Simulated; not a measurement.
# Pd2LaAs3, PBE: a self-consistent calculation at fixed positions

Program: an electronic-structure code (development build), plane waves with its own PAW datasets. The cell is a known structure type with other elements put in, then strained and with its atoms displaced. It was generated, and needn't be a real material.

## Input

Lengths are in Å, energies in eV and positions fractional. Keys for the starting density, mixing and convergence are left out.

```yaml
crystal:
  lattice:
    - [5.864077, -0.064913, 0.113552]
    - [-2.988255, 5.243632, -0.051971]
    - [0.087134, 0.004258, 4.600998]
  atoms:
    - { symbol: Pd, position: [0.306108, 0.649683, 0.003848] }
    - { symbol: Pd, position: [0.648948, 0.333926, 0.011523] }
    - { symbol: La, position: [0.011985, 0.993461, 0.98366] }
    - { symbol: As, position: [0.490987, 0.007457, 0.498218] }
    - { symbol: As, position: [0.505444, 0.514086, 0.514833] }
    - { symbol: As, position: [0.006842, 0.476412, 0.502128] }
kpoints:
  mp_grid: { grid: [4, 4, 4], shift: [0.0, 0.0, 0.5] }
magnetization:
  spin_polarized: false
scf:
  occupations: { method: fermi_dirac }
  lower_state_search: "off"
hamiltonian:
  pseudopotentials: { kind: paw }
  xc: pbe
basis:
  ecutwfc: 420
```

## Result

- Free energy: -34767.0062 eV per cell, -5794.5010 eV per atom (its zero depends on the PAW datasets)
- Energy extrapolated to zero smearing: -34766.9729 eV per cell
- Valence electrons: 92
- k-points at the start of the run: 32
- Spin: not polarised

Electrons near each atom are the smooth valence density's integral over a sphere (radii in Å: Pd 1.40, La 1.40, As 1.40). The spheres may overlap, only waves up to 11 Å⁻¹ are summed, and the values aren't ionic charges.

| Atom | Electrons |
|---|---|
| Pd 1 | 17.14 |
| Pd 2 | 17.12 |
| La 3 | 8.04 |
| As 4 | 13.78 |
| As 5 | 13.81 |
| As 6 | 13.83 |

Long-wave Fourier components of the smooth valence density, as its integral over the cell times exp(-iG·r), in electrons:

| h k l | d, Å | Re | Im |
|---|---|---|---|
| 0 1 0 | 5.210 | -22.2 | -1.94 |
| 1 -1 0 | 5.156 | -20.0 | -0.39 |
| 1 0 0 | 5.061 | -19.9 | -3.44 |
| 0 0 1 | 4.598 | -0.76 | 0.45 |
| 1 -1 1 | 3.489 | 2.68 | -1.17 |
| 1 0 1 | 3.463 | 4.07 | -1.00 |
| 0 1 1 | 3.452 | 0.81 | 0.54 |
| 0 1 -1 | 3.443 | 2.09 | 0.75 |
| 1 -1 -1 | 3.378 | 3.75 | -5.15 |
| 1 0 -1 | 3.347 | 2.95 | -1.80 |
| 1 -2 0 | 3.017 | 16.7 | -5.99 |
| 1 1 0 | 2.960 | 16.3 | 1.92 |
| 2 -1 0 | 2.930 | 16.1 | 8.18 |
| 0 2 0 | 2.605 | 21.3 | -0.42 |

This state isn't known to be the ground state.
